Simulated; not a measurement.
# NaBiK2Cl6, PBE: a self-consistent calculation at fixed positions

Program: an electronic-structure code (development build), plane waves with its own PAW datasets. The cell is a slab in vacuum. It was generated, and needn't be a real material.

## Input

Lengths are in Å, energies in eV and positions fractional. Keys for the starting density, mixing and convergence are left out.

```yaml
crystal:
  lattice:
    - [7.473926, 0.0, 0.0]
    - [-3.736564, -6.472666, 0.0]
    - [0.0, 0.0, 14.419491]
  atoms:
    - { symbol: Na, position: [0.727789, 0.189051, 0.250031] }
    - { symbol: Bi, position: [0.444988, 0.517864, 0.046439] }
    - { symbol: K, position: [0.441584, 0.565888, 0.351953] }
    - { symbol: K, position: [0.105418, 0.845402, 0.161105] }
    - { symbol: Cl, position: [0.996868, 0.043518, 0.388348] }
    - { symbol: Cl, position: [0.95374, 0.545582, 0.37704] }
    - { symbol: Cl, position: [0.654403, 0.39186, 0.160077] }
    - { symbol: Cl, position: [0.611002, 0.835401, 0.166481] }
    - { symbol: Cl, position: [0.195329, 0.382968, 0.145709] }
    - { symbol: Cl, position: [0.434128, 0.010348, 0.355264] }
kpoints:
  mp_grid: { grid: [3, 3, 1], shift: [0.0, 0.0, 0.0] }
magnetization:
  spin_polarized: false
scf:
  occupations: { method: fermi_dirac }
  lower_state_search: "off"
hamiltonian:
  pseudopotentials: { kind: paw }
  xc: pbe
basis:
  ecutwfc: 420
```

## Result

- Free energy: -23444.1993 eV per cell, -2344.4199 eV per atom (its zero depends on the PAW datasets)
- Energy extrapolated to zero smearing: -23444.0510 eV per cell
- Valence electrons: 84
- k-points at the start of the run: 5
- Spin: not polarised

Electrons near each atom are the smooth valence density's integral over a sphere (radii in Å: Na 1.40, Bi 1.40, K 1.40, Cl 1.28). The spheres may overlap, only waves up to 11 Å⁻¹ are summed, and the values aren't ionic charges.

| Atom | Electrons |
|---|---|
| Na 1 | 8.52 |
| Bi 2 | 12.91 |
| K 3 | 7.77 |
| K 4 | 7.76 |
| Cl 5 | 6.04 |
| Cl 6 | 6.07 |
| Cl 7 | 6.22 |
| Cl 8 | 6.18 |
| Cl 9 | 6.40 |
| Cl 10 | 6.14 |

Long-wave Fourier components of the smooth valence density, as its integral over the cell times exp(-iG·r), in electrons:

| h k l | d, Å | Re | Im |
|---|---|---|---|
| 0 0 1 | 14.419 | 9.57 | -59.0 |
| 0 0 2 | 7.210 | -10.8 | -4.96 |
| 1 0 0 | 6.473 | -13.7 | -0.69 |
| 0 1 0 | 6.473 | -11.9 | 0.07 |
| 1 -1 0 | 6.473 | 6.08 | 6.30 |
| 1 0 1 | 5.905 | -8.98 | 3.35 |
| 1 0 -1 | 5.905 | -15.6 | -10.1 |
| 0 1 1 | 5.905 | -14.6 | 3.78 |
| 0 1 -1 | 5.905 | -11.5 | -1.46 |
| 1 -1 1 | 5.905 | 13.6 | 6.80 |
| 1 -1 -1 | 5.905 | 8.87 | 1.37 |
| 1 0 2 | 4.816 | -3.79 | -4.47 |
| 1 0 -2 | 4.816 | -2.25 | -15.3 |
| 0 1 2 | 4.816 | -10.3 | 12.0 |

This state isn't known to be the ground state.
